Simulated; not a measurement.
# N2Zn2Li2, PBE: a self-consistent calculation at fixed positions

Program: an electronic-structure code (development build), plane waves with its own PAW datasets. The cell is a slab in vacuum. It was generated, and needn't be a real material.

## Input

Lengths are in Å, energies in eV and positions fractional. Keys for the starting density, mixing and convergence are left out.

```yaml
crystal:
  lattice:
    - [3.655388, 0.0, 0.0]
    - [-0.128281, 3.419074, 0.0]
    - [0.0, 0.0, 21.41679548]
  atoms:
    - { symbol: "N", position: [0.699639, 0.628879, 0.48070767] }
    - { symbol: "N", position: [0.191911, 0.144484, 0.57983804] }
    - { symbol: Zn, position: [0.10898, 0.627838, 0.42016196] }
    - { symbol: Zn, position: [0.699768, 0.153697, 0.53686743] }
    - { symbol: Li, position: [0.591352, 0.131446, 0.42150098] }
    - { symbol: Li, position: [0.165847, 0.668862, 0.53804332] }
kpoints:
  mp_grid: { grid: [5, 5, 1], shift: [0.5, 0.5, 0.0] }
magnetization:
  spin_polarized: false
scf:
  occupations: { method: fermi_dirac }
hamiltonian:
  pseudopotentials: { kind: paw }
  xc: pbe
basis:
  ecutwfc: 420
efield:
  axis: 3
  dipole_correction: true
  amplitude: 0.293
```

## Result

- Free energy: -7812.4182 eV per cell, -1302.0697 eV per atom (its zero depends on the PAW datasets)
- Energy extrapolated to zero smearing: -7812.3270 eV per cell
- Valence electrons: 40
- k-points at the start of the run: 13
- Spin: not polarised

Electrons near each atom are the smooth valence density's integral over a sphere (radii in Å: N 1.02, Zn 1.40, Li 1.40). The spheres may overlap, only waves up to 11 Å⁻¹ are summed, and the values aren't ionic charges.

| Atom | Electrons |
|---|---|
| N 1 | 4.76 |
| N 2 | 4.56 |
| Zn 3 | 11.31 |
| Zn 4 | 11.74 |
| Li 5 | 3.10 |
| Li 6 | 3.85 |

Long-wave Fourier components of the smooth valence density, as its integral over the cell times exp(-iG·r), in electrons:

| h k l | d, Å | Re | Im |
|---|---|---|---|
| 0 0 1 | 21.417 | -36.7 | -1.88 |
| 0 0 2 | 10.708 | 27.9 | 2.69 |
| 0 0 3 | 7.139 | -16.1 | -1.85 |
| 0 0 4 | 5.354 | 4.41 | -0.54 |
| 0 0 5 | 4.283 | 4.75 | 3.89 |
| 1 0 0 | 3.653 | 3.81 | 2.24 |
| 1 0 1 | 3.601 | -4.68 | -5.29 |
| 1 0 -1 | 3.601 | -1.30 | -0.86 |
| 0 0 6 | 3.570 | -10.0 | -7.38 |
| 1 0 2 | 3.457 | 3.91 | 9.11 |
| 1 0 -2 | 3.457 | -2.31 | 1.40 |
| 0 1 0 | 3.419 | -1.11 | -0.78 |
| 0 1 1 | 3.376 | 6.26 | 5.61 |
| 0 1 -1 | 3.376 | -4.55 | -3.77 |

This state isn't known to be the ground state.
